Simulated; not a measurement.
# As4B4, a composed functional: a self-consistent calculation at fixed positions

Program: an electronic-structure code (development build), plane waves with its own PAW datasets. The cell is a crystal's, with a point defect. It was generated, and needn't be a real material.

## Input

Lengths are in Å, energies in eV and positions fractional. Keys for the starting density, mixing and convergence are left out.

```yaml
crystal:
  lattice:
    - [-2.494794, 5.015332, 2.244124]
    - [2.462564, -2.662457, 4.765599]
    - [2.449713, 2.518022, -0.065792]
  atoms:
    - { symbol: As, position: [0.00439, 0.003829, 6.1e-05] }
    - { symbol: B, position: [0.011099, 0.498579, 0.500969] }
    - { symbol: B, position: [0.500406, 0.738591, 0.765508] }
    - { symbol: B, position: [0.512511, 0.257037, 0.261405] }
    - { symbol: As, position: [0.107429, 0.183831, 0.413499] }
    - { symbol: B, position: [0.128083, 0.688892, 0.942455] }
    - { symbol: As, position: [0.63927, 0.944302, 0.188529] }
    - { symbol: As, position: [0.620742, 0.444627, 0.690375] }
kpoints:
  mp_grid: { grid: [3, 3, 5], shift: [0.5, 0.5, 0.5] }
magnetization:
  spin_polarized: false
scf:
  occupations: { method: methfessel_paxton, width: 0.1459 }
  lower_state_search: "off"
hamiltonian:
  pseudopotentials: { kind: paw }
  xc: { exchange: rpbe, correlation: none }
basis:
  ecutwfc: 420
```

## Result

- Free energy: -19872.1305 eV per cell, -2484.0163 eV per atom (its zero depends on the PAW datasets)
- Energy extrapolated to zero smearing: -19872.1309 eV per cell
- Valence electrons: 72
- k-points at the start of the run: 23
- Spin: not polarised

Electrons near each atom are the smooth valence density's integral over a sphere (radii in Å: As 1.40, B 1.15). The spheres may overlap, only waves up to 11 Å⁻¹ are summed, and the values aren't ionic charges.

| Atom | Electrons |
|---|---|
| As 1 | 15.47 |
| B 2 | 2.67 |
| B 3 | 2.78 |
| B 4 | 2.84 |
| As 5 | 15.14 |
| B 6 | 2.53 |
| As 7 | 14.72 |
| As 8 | 14.50 |

Long-wave Fourier components of the smooth valence density, as its integral over the cell times exp(-iG·r), in electrons:

| h k l | d, Å | Re | Im |
|---|---|---|---|
| 0 1 0 | 5.806 | 14.8 | -10.0 |
| 1 0 0 | 5.586 | 4.68 | 8.75 |
| 1 -1 0 | 4.620 | 20.4 | 5.59 |
| 1 1 0 | 3.614 | 8.15 | -8.50 |
| 0 0 1 | 3.350 | 1.58 | -4.92 |
| 1 0 1 | 3.347 | 1.02 | 0.05 |
| 1 -1 1 | 3.057 | 16.8 | 4.93 |
| 0 1 1 | 2.938 | 12.7 | -8.22 |
| 0 2 0 | 2.903 | 16.1 | 3.92 |
| 1 -2 0 | 2.875 | 12.1 | 30.6 |
| 0 1 -1 | 2.866 | 15.5 | 30.6 |
| 2 -1 0 | 2.793 | 14.7 | -0.55 |
| 2 0 0 | 2.793 | 14.2 | -30.5 |
| 1 1 1 | 2.764 | 12.2 | 28.4 |

This state isn't known to be the ground state.
